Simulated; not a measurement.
# LaP, BLYP: a self-consistent calculation at fixed positions

Program: an electronic-structure code (development build), plane waves with its own PAW datasets. The cell is a known structure type with other elements put in, at an estimated volume. It was generated, and needn't be a real material.

## Input

Lengths are in Å, energies in eV and positions fractional. Keys for the starting density, mixing and convergence are left out.

```yaml
crystal:
  lattice:
    - [0.0, 3.052189, 3.052189]
    - [3.052189, 0.0, 3.052189]
    - [3.052189, 3.052189, 0.0]
  atoms:
    - { symbol: La, position: [0.5, 0.5, 0.5] }
    - { symbol: P, position: [0.0, 0.0, 0.0] }
kpoints:
  mp_grid: { grid: [5, 5, 5], shift: [0.0, 0.0, 0.0] }
magnetization:
  spin_polarized: false
scf:
  occupations: { method: fermi_dirac }
  lower_state_search: "off"
hamiltonian:
  pseudopotentials: { kind: paw }
  xc: blyp
basis:
  ecutwfc: 420
```

## Result

- Free energy: -7032.0246 eV per cell, -3516.0123 eV per atom (its zero depends on the PAW datasets)
- Energy extrapolated to zero smearing: -7032.0176 eV per cell
- Valence electrons: 16
- k-points at the start of the run: 10
- Spin: not polarised

Electrons near each atom are the smooth valence density's integral over a sphere (radii in Å: La 1.40, P 1.39). The spheres may overlap, only waves up to 11 Å⁻¹ are summed, and the values aren't ionic charges.

| Atom | Electrons |
|---|---|
| La 1 | 8.16 |
| P 2 | 4.55 |

Long-wave Fourier components of the smooth valence density, as its integral over the cell times exp(-iG·r), in electrons:

| h k l | d, Å | Re | Im |
|---|---|---|---|
| 0 0 1 | 3.524 | -2.54 | 0.00 |
| 0 1 0 | 3.524 | -2.54 | 0.00 |
| 1 0 0 | 3.524 | -2.54 | 0.00 |
| 1 1 1 | 3.524 | -2.54 | 0.00 |
| 0 1 1 | 3.052 | 6.10 | 0.00 |
| 1 0 1 | 3.052 | 6.10 | 0.00 |
| 1 1 0 | 3.052 | 6.10 | 0.00 |
| 0 1 -1 | 2.158 | 2.39 | 0.00 |
| 1 0 -1 | 2.158 | 2.39 | 0.00 |
| 1 1 2 | 2.158 | 2.39 | 0.00 |
| 1 2 1 | 2.158 | 2.39 | 0.00 |
| 1 -1 0 | 2.158 | 2.39 | 0.00 |
| 2 1 1 | 2.158 | 2.39 | 0.00 |
| 0 1 2 | 1.841 | -0.97 | 0.00 |

This state isn't known to be the ground state.
